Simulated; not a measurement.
# Pb2Ti2O6, r2SCAN +U: a self-consistent calculation at fixed positions

Program: an electronic-structure code (development build), plane waves with its own PAW datasets. The cell matches entry 2107526 of the Crystallography Open Database, at 1.024 times its volume per atom.

## Input

Lengths are in Å, energies in eV and positions fractional. Keys for the starting density, mixing and convergence are left out.

```yaml
crystal:
  lattice:
    - [7.95057669, 0.0, 0.0]
    - [0.0, 3.97528834, 0.0]
    - [0.0, 0.0, 4.07266703]
  atoms:
    - { symbol: Pb, position: [0.0, 0.0, 0.0] }
    - { symbol: Pb, position: [0.5, 0.0, 0.0] }
    - { symbol: Ti, position: [0.25, 0.5, 0.525] }
    - { symbol: Ti, position: [0.75, 0.5, 0.525] }
    - { symbol: O, position: [0.25, 0.5, 0.072] }
    - { symbol: O, position: [0.75, 0.5, 0.072] }
    - { symbol: O, position: [0.25, 0.0, 0.572] }
    - { symbol: O, position: [0.75, 0.0, 0.572] }
    - { symbol: O, position: [0.0, 0.5, 0.572] }
    - { symbol: O, position: [0.5, 0.5, 0.572] }
kpoints:
  mp_grid: { grid: [3, 5, 5], shift: [0.5, 0.0, 0.5] }
magnetization:
  spin_polarized: true
scf:
  occupations: { method: fermi_dirac }
hamiltonian:
  pseudopotentials: { kind: paw }
  xc: r2scan
  hubbard: { projectors: atomic, sites: [{ species: Ti, l: d, u_eff: 6.22 }] }
basis:
  ecutwfc: 500
```

## Result

- Free energy: -32257.8338 eV per cell, -3225.7834 eV per atom (its zero depends on the PAW datasets)
- Energy extrapolated to zero smearing: -32257.8338 eV per cell
- Valence electrons: 88
- k-points at the start of the run: 18
- Spin: collinear, with every site's spin moment under 0.01 μB

Electrons near each atom are the smooth valence density's integral over a sphere (radii in Å: Pb 1.40, Ti 1.40, O 0.95). The spheres may overlap, only waves up to 11 Å⁻¹ are summed, and the values aren't ionic charges.

| Atom | Electrons |
|---|---|
| Pb 1 | 11.76 |
| Pb 2 | 11.76 |
| Ti 3 | 11.62 |
| Ti 4 | 11.62 |
| O 5 | 5.73 |
| O 6 | 5.73 |
| O 7 | 5.74 |
| O 8 | 5.74 |
| O 9 | 5.74 |
| O 10 | 5.74 |

Long-wave Fourier components of the smooth valence density, as its integral over the cell times exp(-iG·r), in electrons:

| h k l | d, Å | Re | Im |
|---|---|---|---|
| 0 0 1 | 4.073 | -7.34 | 7.14 |
| 2 0 0 | 3.975 | -8.54 | 0.00 |
| 0 1 0 | 3.975 | -8.54 | 0.00 |
| 2 0 1 | 2.845 | 19.6 | 1.73 |
| 2 0 -1 | 2.845 | 19.6 | -1.73 |
| 0 1 1 | 2.845 | 19.6 | 1.73 |
| 0 1 -1 | 2.845 | 19.6 | -1.73 |
| 2 1 0 | 2.811 | 18.6 | 0.00 |
| 2 -1 0 | 2.811 | 18.6 | 0.00 |
| 2 1 1 | 2.313 | 19.5 | -7.94 |
| 2 1 -1 | 2.313 | 19.5 | 7.94 |
| 2 -1 1 | 2.313 | 19.5 | -7.94 |
| 2 -1 -1 | 2.313 | 19.5 | 7.94 |
| 0 0 2 | 2.036 | 29.7 | -17.9 |

This state isn't known to be the ground state.
